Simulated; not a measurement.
# CuCr3, HSE06: a self-consistent calculation at fixed positions

Program: an electronic-structure code (development build), plane waves with its own PAW datasets. The cell is a known structure type with other elements put in, at an estimated volume. It was generated, and needn't be a real material.

## Input

Lengths are in Å, energies in eV and positions fractional. Keys for the starting density, mixing and convergence are left out.

```yaml
crystal:
  lattice:
    - [3.662383, 0.0, 0.0]
    - [0.0, 3.662383, 0.0]
    - [0.0, 0.0, 3.662383]
  atoms:
    - { symbol: Cu, position: [0.0, 0.0, 0.0], spin: 1.0 }
    - { symbol: Cr, position: [0.0, 0.5, 0.5], spin: 3.0 }
    - { symbol: Cr, position: [0.5, 0.0, 0.5], spin: -3.0 }
    - { symbol: Cr, position: [0.5, 0.5, 0.0], spin: -3.0 }
kpoints:
  mp_grid: { grid: [5, 5, 5], shift: [0, 0, 0] }
magnetization:
  spin_polarized: true
scf:
  occupations: { method: fermi_dirac }
hamiltonian:
  pseudopotentials: { kind: paw }
  xc: hse06
basis:
  ecutwfc: 420
```

## Result

- Free energy: -16752.4813 eV per cell, -4188.1203 eV per atom (its zero depends on the PAW datasets)
- Energy extrapolated to zero smearing: -16752.4620 eV per cell
- Valence electrons: 61
- k-points at the start of the run: 18
- Spin: collinear
- Total spin moment of the cell: about -4.2 μB

Electrons near each atom are the smooth valence density's integral over a sphere (radii in Å: Cu 1.40, Cr 1.40). The spheres may overlap, only waves up to 11 Å⁻¹ are summed, and the values aren't ionic charges. The spin moments are the program's own, from other spheres that don't overlap.

| Atom | Electrons | Spin moment, μB |
|---|---|---|
| Cu 1 | 19.15 | -0.10 |
| Cr 2 | 13.68 | 3.25 |
| Cr 3 | 13.67 | -3.46 |
| Cr 4 | 13.67 | -3.46 |

Long-wave Fourier components of the smooth valence density, as its integral over the cell times exp(-iG·r), in electrons:

| h k l | d, Å | Re | Im |
|---|---|---|---|
| 0 0 1 | 3.662 | 5.22 | 0.00 |
| 0 1 0 | 3.662 | 5.22 | 0.00 |
| 1 0 0 | 3.662 | 5.24 | 0.00 |
| 0 1 1 | 2.590 | 5.07 | 0.00 |
| 0 1 -1 | 2.590 | 5.07 | 0.00 |
| 1 0 1 | 2.590 | 5.13 | 0.00 |
| 1 0 -1 | 2.590 | 5.13 | 0.00 |
| 1 1 0 | 2.590 | 5.13 | 0.00 |
| 1 -1 0 | 2.590 | 5.13 | 0.00 |
| 1 1 1 | 2.115 | 32.9 | 0.00 |
| 1 1 -1 | 2.115 | 32.9 | 0.00 |
| 1 -1 1 | 2.115 | 32.9 | 0.00 |
| 1 -1 -1 | 2.115 | 32.9 | 0.00 |
| 0 0 2 | 1.831 | 28.7 | 0.00 |

This state isn't known to be the ground state.
